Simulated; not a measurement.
# YbSi2Au2, r2SCAN: a self-consistent calculation at fixed positions

Program: an electronic-structure code (development build), plane waves with its own PAW datasets. The cell is a known structure type with other elements put in, then strained and with its atoms displaced. It was generated, and needn't be a real material.

## Input

Lengths are in Å, energies in eV and positions fractional. Keys for the starting density, mixing and convergence are left out.

```yaml
crystal:
  lattice:
    - [0.004222, 4.221389, 0.001912]
    - [4.203265, 0.004222, -0.031627]
    - [2.141627, 2.110515, -5.249071]
  atoms:
    - { symbol: Yb, position: [0.95606, 0.004789, 0.020292] }
    - { symbol: Si, position: [0.328979, 0.372198, 0.225425] }
    - { symbol: Si, position: [0.632365, 0.612602, 0.763632] }
    - { symbol: Au, position: [0.712007, 0.280011, 0.50284] }
    - { symbol: Au, position: [0.246646, 0.690801, 0.554025] }
kpoints:
  mp_grid: { grid: [5, 5, 4], shift: [0.5, 0.5, 0.5] }
magnetization:
  spin_polarized: false
scf:
  occupations: { method: gaussian, width: 0.2479 }
  lower_state_search: standard
hamiltonian:
  pseudopotentials: { kind: paw }
  xc: r2scan
basis:
  ecutwfc: 500
```

## Result

- Free energy: -41413.1555 eV per cell, -8282.6311 eV per atom (its zero depends on the PAW datasets)
- Energy extrapolated to zero smearing: -41413.1093 eV per cell
- Valence electrons: 70
- k-points at the start of the run: 50
- Spin: not polarised

Electrons near each atom are the smooth valence density's integral over a sphere (radii in Å: Yb 1.40, Si 1.40, Au 1.40). The spheres may overlap, only waves up to 11 Å⁻¹ are summed, and the values aren't ionic charges.

| Atom | Electrons |
|---|---|
| Yb 1 | 21.99 |
| Si 2 | 3.42 |
| Si 3 | 3.79 |
| Au 4 | 18.14 |
| Au 5 | 18.17 |

Long-wave Fourier components of the smooth valence density, as its integral over the cell times exp(-iG·r), in electrons:

| h k l | d, Å | Re | Im |
|---|---|---|---|
| 0 0 1 | 5.234 | -9.95 | 3.02 |
| 0 1 1 | 3.920 | 19.0 | -3.49 |
| 1 0 0 | 3.916 | 12.8 | 4.44 |
| 1 0 1 | 3.914 | 22.8 | 1.90 |
| 0 1 0 | 3.881 | 8.18 | -1.44 |
| 1 1 1 | 2.981 | -5.13 | 1.37 |
| 1 -1 0 | 2.975 | -3.96 | 4.26 |
| 0 1 2 | 2.704 | 16.4 | -4.49 |
| 1 0 -1 | 2.691 | 14.1 | 5.77 |
| 1 0 2 | 2.688 | 7.18 | 2.42 |
| 0 1 -1 | 2.665 | 24.5 | 3.89 |
| 0 0 2 | 2.617 | 31.4 | -10.7 |
| 1 1 2 | 2.602 | 35.3 | -2.76 |
| 1 -1 -1 | 2.599 | 32.8 | 10.5 |

This state isn't known to be the ground state.
